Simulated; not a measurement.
# MgClF, PBE: a self-consistent calculation at fixed positions

Program: an electronic-structure code (development build), plane waves with its own PAW datasets. The system is an isolated atom, molecule or cluster in a periodic box.

## Input

Lengths are in Å, energies in eV and positions fractional. Keys for the starting density, mixing and convergence are left out.

```yaml
crystal:
  lattice:
    - [12.573904, 0.0, 0.0]
    - [0.0, 11.643734, 0.0]
    - [0.0, 0.0, 11.922229]
  atoms:
    - { symbol: Mg, position: [0.514169803, 0.525004843, 0.420576942] }
    - { symbol: Cl, position: [0.601220531, 0.569363694, 0.579423058] }
    - { symbol: F, position: [0.398779469, 0.430636306, 0.450582228] }
kpoints:
  mp_grid: { grid: [1, 1, 1], shift: [0.0, 0.0, 0.0] }
magnetization:
  spin_polarized: false
scf:
  occupations: { method: fermi_dirac, width: 0.0747 }
  lower_state_search: "off"
hamiltonian:
  pseudopotentials: { kind: paw }
  xc: pbe
basis:
  ecutwfc: 420
```

## Result

- Free energy: -3813.4168 eV per cell, -1271.1389 eV per atom (its zero depends on the PAW datasets)
- Energy extrapolated to zero smearing: -3813.4168 eV per cell
- Valence electrons: 24
- k-points at the start of the run: 1
- Spin: not polarised

Electrons near each atom are the smooth valence density's integral over a sphere (radii in Å: Mg 1.40, Cl 1.28, F 0.96). The spheres may overlap, only waves up to 11 Å⁻¹ are summed, and the values aren't ionic charges.

| Atom | Electrons |
|---|---|
| Mg 1 | 9.16 |
| Cl 2 | 6.19 |
| F 3 | 6.66 |

Long-wave Fourier components of the smooth valence density, as its integral over the cell times exp(-iG·r), in electrons:

| h k l | d, Å | Re | Im |
|---|---|---|---|
| 1 0 0 | 12.574 | -20.5 | 0.60 |
| 0 0 1 | 11.922 | -21.1 | -3.02 |
| 0 1 0 | 11.644 | -21.8 | 1.22 |
| 1 0 1 | 8.652 | 15.1 | 3.07 |
| 1 0 -1 | 8.652 | 20.9 | -3.37 |
| 1 1 0 | 8.543 | 15.1 | -1.63 |
| 1 -1 0 | 8.543 | 22.4 | 0.68 |
| 0 1 1 | 8.330 | 17.5 | 2.32 |
| 0 1 -1 | 8.330 | 20.8 | -3.91 |
| 1 1 1 | 6.944 | -9.56 | -2.52 |
| 1 1 -1 | 6.944 | -16.9 | 4.28 |
| 1 -1 1 | 6.944 | -18.4 | -3.84 |
| 1 -1 -1 | 6.944 | -21.0 | 2.42 |
| 2 0 0 | 6.287 | 12.2 | -0.72 |

This state isn't known to be the ground state.
